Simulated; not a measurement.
# SeLu, BLYP with spin-orbit coupling: a self-consistent calculation at fixed positions

Program: an electronic-structure code (development build), plane waves with its own PAW datasets. The cell is a known structure type with other elements put in, at an estimated volume. It was generated, and needn't be a real material.

## Input

Lengths are in Å, energies in eV and positions fractional. Keys for the starting density, mixing and convergence are left out.

```yaml
crystal:
  lattice:
    - [0.0, 2.729421, 2.729421]
    - [2.729421, 0.0, 2.729421]
    - [2.729421, 2.729421, 0.0]
  atoms:
    - { symbol: Se, position: [0.5, 0.5, 0.5] }
    - { symbol: Lu, position: [0.0, 0.0, 0.0] }
kpoints:
  mp_grid: { grid: [6, 6, 6], shift: [0.0, 0.0, 0.0] }
magnetization:
  noncollinear: true
  spin_orbit: true
scf:
  occupations: { method: fermi_dirac }
hamiltonian:
  pseudopotentials: { kind: paw_fr }
  xc: blyp
basis:
  ecutwfc: 420
```

## Result

- Free energy: -20256.3619 eV per cell, -10128.1810 eV per atom (its zero depends on the PAW datasets)
- Energy extrapolated to zero smearing: -20256.3516 eV per cell
- Valence electrons: 41
- k-points at the start of the run: 16
- Spin: spinor wavefunctions, with every site's spin moment under 0.01 μB

Electrons near each atom are the smooth valence density's integral over a sphere (radii in Å: Se 1.40, Lu 1.40). The spheres may overlap, only waves up to 11 Å⁻¹ are summed, and the values aren't ionic charges.

| Atom | Electrons |
|---|---|
| Se 1 | 15.47 |
| Lu 2 | 23.11 |

Long-wave Fourier components of the smooth valence density, as its integral over the cell times exp(-iG·r), in electrons:

| h k l | d, Å | Re | Im |
|---|---|---|---|
| 0 0 1 | 3.152 | 6.40 | 0.00 |
| 0 1 0 | 3.152 | 6.40 | 0.00 |
| 1 0 0 | 3.152 | 6.40 | 0.00 |
| 1 1 1 | 3.152 | 6.40 | 0.00 |
| 0 1 1 | 2.729 | 26.5 | 0.00 |
| 1 0 1 | 2.729 | 26.5 | 0.00 |
| 1 1 0 | 2.729 | 26.5 | 0.00 |
| 0 1 -1 | 1.930 | 19.6 | 0.00 |
| 1 0 -1 | 1.930 | 19.6 | 0.00 |
| 1 1 2 | 1.930 | 19.6 | 0.00 |
| 1 2 1 | 1.930 | 19.6 | 0.00 |
| 1 -1 0 | 1.930 | 19.6 | 0.00 |
| 2 1 1 | 1.930 | 19.6 | 0.00 |
| 0 1 2 | 1.646 | 3.64 | 0.00 |

This state isn't known to be the ground state.
